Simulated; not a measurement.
# Sn4RuIr3, PBE: a self-consistent calculation at fixed positions

Program: an electronic-structure code (development build), plane waves with its own PAW datasets. The cell is a crystal's, with a point defect. It was generated, and needn't be a real material.

## Input

Lengths are in Å, energies in eV and positions fractional. Keys for the starting density, mixing and convergence are left out.

```yaml
crystal:
  lattice:
    - [6.085379, 3.363905, 0.000718]
    - [-2.038242, 3.380848, -0.066504]
    - [0.04692, -0.080111, 5.697648]
  atoms:
    - { symbol: Sn, position: [0.181849, 0.453174, 0.209285] }
    - { symbol: Sn, position: [0.62214, 0.910034, 0.260057] }
    - { symbol: Sn, position: [0.331328, 0.037965, 0.751829] }
    - { symbol: Sn, position: [0.789629, 0.545003, 0.750585] }
    - { symbol: Ru, position: [0.035432, 0.040207, 0.012058] }
    - { symbol: Ir, position: [0.453233, 0.488825, 0.950523] }
    - { symbol: Ir, position: [0.047137, 0.982559, 0.526115] }
    - { symbol: Ir, position: [0.504902, 0.502777, 0.515494] }
kpoints:
  mp_grid: { grid: [3, 5, 3], shift: [0.0, 0.0, 0.5] }
magnetization:
  spin_polarized: false
scf:
  occupations: { method: fermi_dirac }
  lower_state_search: "off"
hamiltonian:
  pseudopotentials: { kind: paw }
  xc: pbe
basis:
  ecutwfc: 420
```

## Result

- Free energy: -65775.1737 eV per cell, -8221.8967 eV per atom (its zero depends on the PAW datasets)
- Energy extrapolated to zero smearing: -65775.1024 eV per cell
- Valence electrons: 123
- k-points at the start of the run: 23
- Spin: not polarised

Electrons near each atom are the smooth valence density's integral over a sphere (radii in Å: Sn 1.40, Ru 1.40, Ir 1.40). The spheres may overlap, only waves up to 11 Å⁻¹ are summed, and the values aren't ionic charges.

| Atom | Electrons |
|---|---|
| Sn 1 | 12.93 |
| Sn 2 | 12.46 |
| Sn 3 | 13.17 |
| Sn 4 | 12.45 |
| Ru 5 | 15.46 |
| Ir 6 | 16.67 |
| Ir 7 | 16.01 |
| Ir 8 | 16.50 |

Long-wave Fourier components of the smooth valence density, as its integral over the cell times exp(-iG·r), in electrons:

| h k l | d, Å | Re | Im |
|---|---|---|---|
| 1 0 0 | 6.948 | -7.87 | -13.1 |
| 0 0 1 | 5.695 | 1.18 | 7.60 |
| 1 0 -1 | 4.406 | 3.83 | -2.74 |
| 1 0 1 | 4.403 | 1.03 | -9.25 |
| 0 1 0 | 3.943 | -2.01 | 0.53 |
| 1 -1 0 | 3.486 | 38.3 | -1.84 |
| 2 0 0 | 3.474 | 21.6 | -9.45 |
| 1 1 0 | 3.376 | 16.6 | -9.41 |
| 0 1 -1 | 3.293 | -4.19 | -3.24 |
| 0 1 1 | 3.193 | -0.86 | -8.09 |
| 1 -1 1 | 3.012 | 31.6 | 13.8 |
| 2 0 -1 | 2.967 | 22.7 | 8.56 |
| 2 0 1 | 2.965 | -28.4 | 4.02 |
| 1 1 -1 | 2.941 | -21.9 | -5.48 |

This state isn't known to be the ground state.
